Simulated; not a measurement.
# IrScBa2O6, r2SCAN: a self-consistent calculation at fixed positions

Program: an electronic-structure code (development build), plane waves with its own PAW datasets. The cell is a known structure type with other elements put in, at an estimated volume. It was generated, and needn't be a real material.

## Input

Lengths are in Å, energies in eV and positions fractional. Keys for the starting density, mixing and convergence are left out.

```yaml
crystal:
  lattice:
    - [0.0, 4.06576085, 4.06576085]
    - [4.06576085, 0.0, 4.06576085]
    - [4.06576085, 4.06576085, 0.0]
  atoms:
    - { symbol: Ir, position: [0.0, 0.0, 0.0], spin: 4.0 }
    - { symbol: Sc, position: [0.5, 0.5, 0.5] }
    - { symbol: Ba, position: [0.25, 0.25, 0.25] }
    - { symbol: Ba, position: [0.75, 0.75, 0.75] }
    - { symbol: O, position: [0.760713809, 0.239286191, 0.239286191] }
    - { symbol: O, position: [0.239286191, 0.760713809, 0.760713809] }
    - { symbol: O, position: [0.239286191, 0.760713809, 0.239286191] }
    - { symbol: O, position: [0.760713809, 0.239286191, 0.760713809] }
    - { symbol: O, position: [0.239286191, 0.239286191, 0.760713809] }
    - { symbol: O, position: [0.760713809, 0.760713809, 0.239286191] }
kpoints:
  mp_grid: { grid: [4, 4, 4], shift: [0.0, 0.0, 0.0] }
magnetization:
  spin_polarized: true
scf:
  occupations: { method: fermi_dirac }
hamiltonian:
  pseudopotentials: { kind: paw }
  xc: r2scan
basis:
  ecutwfc: 500
```

## Result

- Free energy: -29440.5695 eV per cell, -2944.0570 eV per atom (its zero depends on the PAW datasets)
- Energy extrapolated to zero smearing: -29440.5241 eV per cell
- Valence electrons: 84
- k-points at the start of the run: 8
- Spin: collinear
- Total spin moment of the cell: about 2.0 μB

Electrons near each atom are the smooth valence density's integral over a sphere (radii in Å: Ir 1.40, Sc 1.40, Ba 1.40, O 0.95). The spheres may overlap, only waves up to 11 Å⁻¹ are summed, and the values aren't ionic charges. The spin moments are the program's own, from other spheres that don't overlap.

| Atom | Electrons | Spin moment, μB |
|---|---|---|
| Ir 1 | 16.80 | 0.81 |
| Sc 2 | 9.95 | -0.02 |
| Ba 3 | 7.40 | 0.01 |
| Ba 4 | 7.40 | 0.01 |
| O 5 | 5.75 | 0.13 |
| O 6 | 5.75 | 0.13 |
| O 7 | 5.75 | 0.13 |
| O 8 | 5.75 | 0.13 |
| O 9 | 5.75 | 0.13 |
| O 10 | 5.75 | 0.13 |

Long-wave Fourier components of the smooth valence density, as its integral over the cell times exp(-iG·r), in electrons:

| h k l | d, Å | Re | Im |
|---|---|---|---|
| 0 0 1 | 4.695 | 6.98 | 0.00 |
| 0 1 0 | 4.695 | 6.98 | 0.00 |
| 1 0 0 | 4.695 | 6.98 | 0.00 |
| 1 1 1 | 4.695 | 6.98 | 0.00 |
| 0 1 1 | 4.066 | 19.7 | 0.00 |
| 1 0 1 | 4.066 | 19.7 | 0.00 |
| 1 1 0 | 4.066 | 19.7 | 0.00 |
| 0 1 -1 | 2.875 | 13.0 | 0.00 |
| 1 0 -1 | 2.875 | 13.0 | 0.00 |
| 1 1 2 | 2.875 | 13.0 | 0.00 |
| 1 2 1 | 2.875 | 13.0 | 0.00 |
| 1 -1 0 | 2.875 | 13.0 | 0.00 |
| 2 1 1 | 2.875 | 13.0 | 0.00 |
| 0 1 2 | 2.452 | 2.09 | 0.00 |

This state isn't known to be the ground state.
